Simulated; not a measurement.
# CuO2H, a composed functional: a self-consistent calculation at fixed positions

Program: an electronic-structure code (development build), plane waves with its own PAW datasets. The cell is a known structure type with other elements put in, at an estimated volume. It was generated, and needn't be a real material.

## Input

Lengths are in Å, energies in eV and positions fractional. Keys for the starting density, mixing and convergence are left out.

```yaml
crystal:
  lattice:
    - [3.02998342, 0.0, 0.0]
    - [-1.51499121, 2.62404658, 0.0]
    - [0.0, -1.74936069, 4.56104338]
  atoms:
    - { symbol: Cu, position: [0.0, 0.0, 0.0] }
    - { symbol: O, position: [0.6, 0.2, 0.8] }
    - { symbol: O, position: [0.4091, 0.8182, 0.2273] }
    - { symbol: H, position: [0.4868, 0.9736, 0.4604] }
kpoints:
  mp_grid: { grid: [7, 7, 4], shift: [0.0, 0.5, 0.5] }
magnetization:
  spin_polarized: false
scf:
  occupations: { method: fermi_dirac, width: 0.0415 }
  lower_state_search: "off"
hamiltonian:
  pseudopotentials: { kind: paw }
  xc: { exchange: { rpbe: 0.58, slater: 0.42 }, correlation: lda }
basis:
  ecutwfc: 420
```

## Result

- Free energy: -7766.6071 eV per cell, -1941.6518 eV per atom (its zero depends on the PAW datasets)
- Energy extrapolated to zero smearing: -7766.5960 eV per cell
- Valence electrons: 32
- k-points at the start of the run: 56
- Spin: not polarised

Electrons near each atom are the smooth valence density's integral over a sphere (radii in Å: Cu 1.40, O 0.95, H 0.66). The spheres may overlap, only waves up to 11 Å⁻¹ are summed, and the values aren't ionic charges.

| Atom | Electrons |
|---|---|
| Cu 1 | 19.16 |
| O 2 | 5.59 |
| O 3 | 5.76 |
| H 4 | 0.86 |

Long-wave Fourier components of the smooth valence density, as its integral over the cell times exp(-iG·r), in electrons:

| h k l | d, Å | Re | Im |
|---|---|---|---|
| 0 0 1 | 4.561 | 18.2 | -0.39 |
| 0 1 -1 | 2.577 | 6.38 | -0.15 |
| 1 0 0 | 2.577 | 6.38 | 0.15 |
| 1 -1 0 | 2.577 | 6.38 | -0.15 |
| 0 1 0 | 2.450 | 16.2 | -0.08 |
| 1 0 -1 | 2.450 | 16.2 | 0.08 |
| 1 -1 1 | 2.450 | 16.2 | -0.08 |
| 0 0 2 | 2.280 | 6.54 | 1.22 |
| 0 1 -2 | 2.082 | 7.38 | -0.69 |
| 1 -1 -1 | 2.082 | 7.38 | -0.69 |
| 1 0 1 | 2.082 | 7.38 | 0.69 |
| 0 1 1 | 1.894 | 16.0 | -0.91 |
| 1 -1 2 | 1.894 | 16.0 | -0.91 |
| 1 0 -2 | 1.894 | 16.0 | 0.91 |

This state isn't known to be the ground state.
